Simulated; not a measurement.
# Li2Mn2V2O8Cd2Sn2Ce2, PBE: a self-consistent calculation at fixed positions

Program: an electronic-structure code (development build), plane waves with its own PAW datasets. The cell is a stack of two films. It was generated, and needn't be a real material.

## Input

Lengths are in Å, energies in eV and positions fractional. Keys for the starting density, mixing and convergence are left out.

```yaml
crystal:
  lattice:
    - [5.101378, 0.022544, 0.016678]
    - [-2.30744, -8.521002, -0.036625]
    - [0.027236, 0.028857, 8.366455]
  atoms:
    - { symbol: Li, position: [0.922213, 0.518122, 0.258441] }
    - { symbol: Li, position: [0.209414, 0.082705, 0.341951] }
    - { symbol: Mn, position: [0.695007, 0.121912, 0.072736] }
    - { symbol: Mn, position: [0.568828, 0.801078, 0.301813] }
    - { symbol: V, position: [0.312126, 0.410184, 0.125279] }
    - { symbol: V, position: [0.078332, 0.832445, 0.028518] }
    - { symbol: O, position: [0.335242, 0.534981, 0.287803] }
    - { symbol: O, position: [0.810565, 0.066113, 0.315106] }
    - { symbol: O, position: [0.417367, 0.872286, 0.071303] }
    - { symbol: O, position: [0.971346, 0.364415, 0.076687] }
    - { symbol: O, position: [0.391695, 0.225493, 0.172429] }
    - { symbol: O, position: [0.88344, 0.732804, 0.181135] }
    - { symbol: O, position: [0.736736, 0.372461, 0.439211] }
    - { symbol: O, position: [0.250959, 0.868611, 0.42716] }
    - { symbol: Cd, position: [0.152129, 0.914713, 0.694944] }
    - { symbol: Cd, position: [0.414136, 0.456357, 0.621502] }
    - { symbol: Sn, position: [0.291016, 0.233645, 0.886401] }
    - { symbol: Sn, position: [0.571195, 0.771587, 0.808584] }
    - { symbol: Ce, position: [0.94136, 0.518786, 0.85754] }
    - { symbol: Ce, position: [0.756739, 0.138192, 0.637639] }
kpoints:
  mp_grid: { grid: [4, 2, 2], shift: [0.5, 0.5, 0.0] }
magnetization:
  spin_polarized: false
scf:
  occupations: { method: fermi_dirac }
  lower_state_search: "off"
hamiltonian:
  pseudopotentials: { kind: paw }
  xc: pbe
basis:
  ecutwfc: 420
```

## Result

- Free energy: -60276.1540 eV per cell, -3013.8077 eV per atom (its zero depends on the PAW datasets)
- Energy extrapolated to zero smearing: -60275.5912 eV per cell
- Valence electrons: 202
- k-points at the start of the run: 8
- Spin: not polarised

Electrons near each atom are the smooth valence density's integral over a sphere (radii in Å: Li 1.40, Mn 1.40, V 1.40, O 0.95, Cd 1.40, Sn 1.40, Ce 1.40). The spheres may overlap, only waves up to 11 Å⁻¹ are summed, and the values aren't ionic charges.

| Atom | Electrons |
|---|---|
| Li 1 | 3.10 |
| Li 2 | 3.07 |
| Mn 3 | 14.02 |
| Mn 4 | 13.97 |
| V 5 | 13.79 |
| V 6 | 13.33 |
| O 7 | 5.63 |
| O 8 | 5.46 |
| O 9 | 5.68 |
| O 10 | 5.74 |
| O 11 | 5.62 |
| O 12 | 5.67 |
| O 13 | 5.40 |
| O 14 | 5.44 |
| Cd 15 | 18.79 |
| Cd 16 | 18.66 |
| Sn 17 | 12.32 |
| Sn 18 | 12.20 |
| Ce 19 | 9.37 |
| Ce 20 | 9.21 |

Long-wave Fourier components of the smooth valence density, as its integral over the cell times exp(-iG·r), in electrons:

| h k l | d, Å | Re | Im |
|---|---|---|---|
| 0 1 0 | 8.511 | 7.66 | 3.20 |
| 0 0 1 | 8.366 | 22.2 | 0.37 |
| 0 1 -1 | 5.987 | 4.24 | -5.78 |
| 0 1 1 | 5.946 | 4.13 | -4.61 |
| 1 0 0 | 4.918 | -18.4 | -17.4 |
| 1 -1 0 | 4.853 | 7.31 | 5.23 |
| 0 2 0 | 4.255 | -3.05 | 37.1 |
| 1 0 1 | 4.248 | 25.5 | 3.00 |
| 1 0 -1 | 4.231 | -2.84 | -8.24 |
| 1 -1 1 | 4.213 | 11.0 | 9.44 |
| 0 0 2 | 4.183 | -17.8 | -24.6 |
| 1 -1 -1 | 4.183 | -26.3 | -13.1 |
| 1 1 0 | 3.839 | 12.9 | 12.8 |
| 0 2 -1 | 3.803 | -18.6 | -15.6 |

This state isn't known to be the ground state.
